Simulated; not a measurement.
# Bi2Ho2Zn2Te6, PBE: a self-consistent calculation at fixed positions

Program: an electronic-structure code (development build), plane waves with its own PAW datasets. The cell is a known structure type with other elements put in, then strained and with its atoms displaced. It was generated, and needn't be a real material.

## Input

Lengths are in Å, energies in eV and positions fractional. Keys for the starting density, mixing and convergence are left out.

```yaml
crystal:
  lattice:
    - [4.346867, -0.025908, 0.015324]
    - [2.22293, -7.725476, 0.008769]
    - [-0.040556, 0.001533, -11.609766]
  atoms:
    - { symbol: Bi, position: [0.768087, 0.522553, 0.751132] }
    - { symbol: Bi, position: [0.359189, 0.46693, 0.262015] }
    - { symbol: Ho, position: [0.052039, 0.000474, 0.981578] }
    - { symbol: Ho, position: [0.005409, 0.980109, 0.490381] }
    - { symbol: Zn, position: [0.452186, 0.079378, 0.733038] }
    - { symbol: Zn, position: [0.498878, 0.940277, 0.252245] }
    - { symbol: Te, position: [0.344284, 0.276283, 0.944237] }
    - { symbol: Te, position: [0.630651, 0.752807, 0.428165] }
    - { symbol: Te, position: [0.635639, 0.789701, 0.064055] }
    - { symbol: Te, position: [0.342932, 0.260937, 0.560326] }
    - { symbol: Te, position: [0.026843, 0.912193, 0.759554] }
    - { symbol: Te, position: [0.949181, 0.141485, 0.254347] }
kpoints:
  mp_grid: { grid: [4, 3, 2], shift: [0.0, 0.0, 0.0] }
magnetization:
  spin_polarized: false
scf:
  occupations: { method: gaussian, width: 0.0532 }
  lower_state_search: "off"
hamiltonian:
  pseudopotentials: { kind: paw }
  xc: pbe
basis:
  ecutwfc: 420
```

## Result

- Free energy: -95947.6911 eV per cell, -7995.6409 eV per atom (its zero depends on the PAW datasets)
- Energy extrapolated to zero smearing: -95947.6221 eV per cell
- Valence electrons: 192
- k-points at the start of the run: 14
- Spin: not polarised

Electrons near each atom are the smooth valence density's integral over a sphere (radii in Å: Bi 1.40, Ho 1.40, Zn 1.40, Te 1.40). The spheres may overlap, only waves up to 11 Å⁻¹ are summed, and the values aren't ionic charges.

| Atom | Electrons |
|---|---|
| Bi 1 | 12.55 |
| Bi 2 | 12.58 |
| Ho 3 | 19.13 |
| Ho 4 | 19.02 |
| Zn 5 | 11.44 |
| Zn 6 | 11.48 |
| Te 7 | 14.08 |
| Te 8 | 14.24 |
| Te 9 | 14.25 |
| Te 10 | 14.15 |
| Te 11 | 14.34 |
| Te 12 | 14.20 |

Long-wave Fourier components of the smooth valence density, as its integral over the cell times exp(-iG·r), in electrons:

| h k l | d, Å | Re | Im |
|---|---|---|---|
| 0 0 1 | 11.610 | -1.46 | -0.69 |
| 0 1 0 | 7.712 | 54.5 | -3.69 |
| 0 1 -1 | 6.425 | -6.21 | -1.69 |
| 0 1 1 | 6.423 | 10.0 | -0.26 |
| 0 0 2 | 5.805 | 1.58 | 9.08 |
| 0 1 -2 | 4.638 | 21.4 | 3.10 |
| 0 1 2 | 4.637 | 15.4 | 6.10 |
| 1 1 0 | 4.197 | -1.36 | -6.28 |
| 1 0 0 | 4.170 | 1.09 | -6.90 |
| 1 1 -1 | 3.956 | 6.69 | 0.28 |
| 1 1 1 | 3.938 | -8.33 | -8.18 |
| 1 0 -1 | 3.933 | -4.18 | -14.4 |
| 1 0 1 | 3.916 | 6.18 | 7.46 |
| 0 0 3 | 3.870 | 6.07 | 1.19 |

This state isn't known to be the ground state.
